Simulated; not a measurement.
# KCl, a composed functional: a self-consistent calculation at fixed positions

Program: an electronic-structure code (development build), plane waves with its own PAW datasets. The cell is a known structure type with other elements put in, at an estimated volume. It was generated, and needn't be a real material.

## Input

Lengths are in Å, energies in eV and positions fractional. Keys for the starting density, mixing and convergence are left out.

```yaml
crystal:
  lattice:
    - [4.873594, 0.0, 0.0]
    - [0.0, 4.873594, 0.0]
    - [0.0, 0.0, 4.873594]
  atoms:
    - { symbol: K, position: [0.0, 0.0, 0.0] }
    - { symbol: Cl, position: [0.5, 0.5, 0.5] }
kpoints:
  mp_grid: { grid: [2, 2, 2], shift: [0, 0, 0] }
magnetization:
  spin_polarized: false
scf:
  occupations: { method: fermi_dirac, width: 0.0415 }
hamiltonian:
  pseudopotentials: { kind: paw }
  xc:
    exchange: pbe
    correlation: pbe
    exx: { coeff: 0.438, omega: 0.192 }
basis:
  ecutwfc: 420
```

## Result

The hybrid ran on the mesh above. Its free energy and density were then corrected to a 4×4×4 mesh, by adding the change that a PBE run showed between the two meshes.

- Free energy: -2623.0246 eV per cell, -1311.5123 eV per atom (its zero depends on the PAW datasets)
- Valence electrons: 16
- k-points at the start of the run: 4
- Spin: not polarised

Electrons near each atom are the smooth valence density's integral over a sphere (radii in Å: K 1.40, Cl 1.28). The spheres may overlap, only waves up to 11 Å⁻¹ are summed, and the values aren't ionic charges.

| Atom | Electrons |
|---|---|
| K 1 | 7.75 |
| Cl 2 | 6.18 |

Long-wave Fourier components of the smooth valence density, as its integral over the cell times exp(-iG·r), in electrons:

| h k l | d, Å | Re | Im |
|---|---|---|---|
| 0 0 1 | 4.874 | 1.02 | 0.00 |
| 0 1 0 | 4.874 | 1.02 | 0.00 |
| 1 0 0 | 4.874 | 1.02 | 0.00 |
| 0 1 1 | 3.446 | 9.89 | 0.00 |
| 0 1 -1 | 3.446 | 9.89 | 0.00 |
| 1 0 1 | 3.446 | 9.89 | 0.00 |
| 1 0 -1 | 3.446 | 9.89 | 0.00 |
| 1 1 0 | 3.446 | 9.89 | 0.00 |
| 1 -1 0 | 3.446 | 9.89 | 0.00 |
| 1 1 1 | 2.814 | 1.67 | 0.00 |
| 1 1 -1 | 2.814 | 1.67 | 0.00 |
| 1 -1 1 | 2.814 | 1.67 | 0.00 |
| 1 -1 -1 | 2.814 | 1.67 | 0.00 |
| 0 0 2 | 2.437 | 6.40 | 0.00 |

This state isn't known to be the ground state.
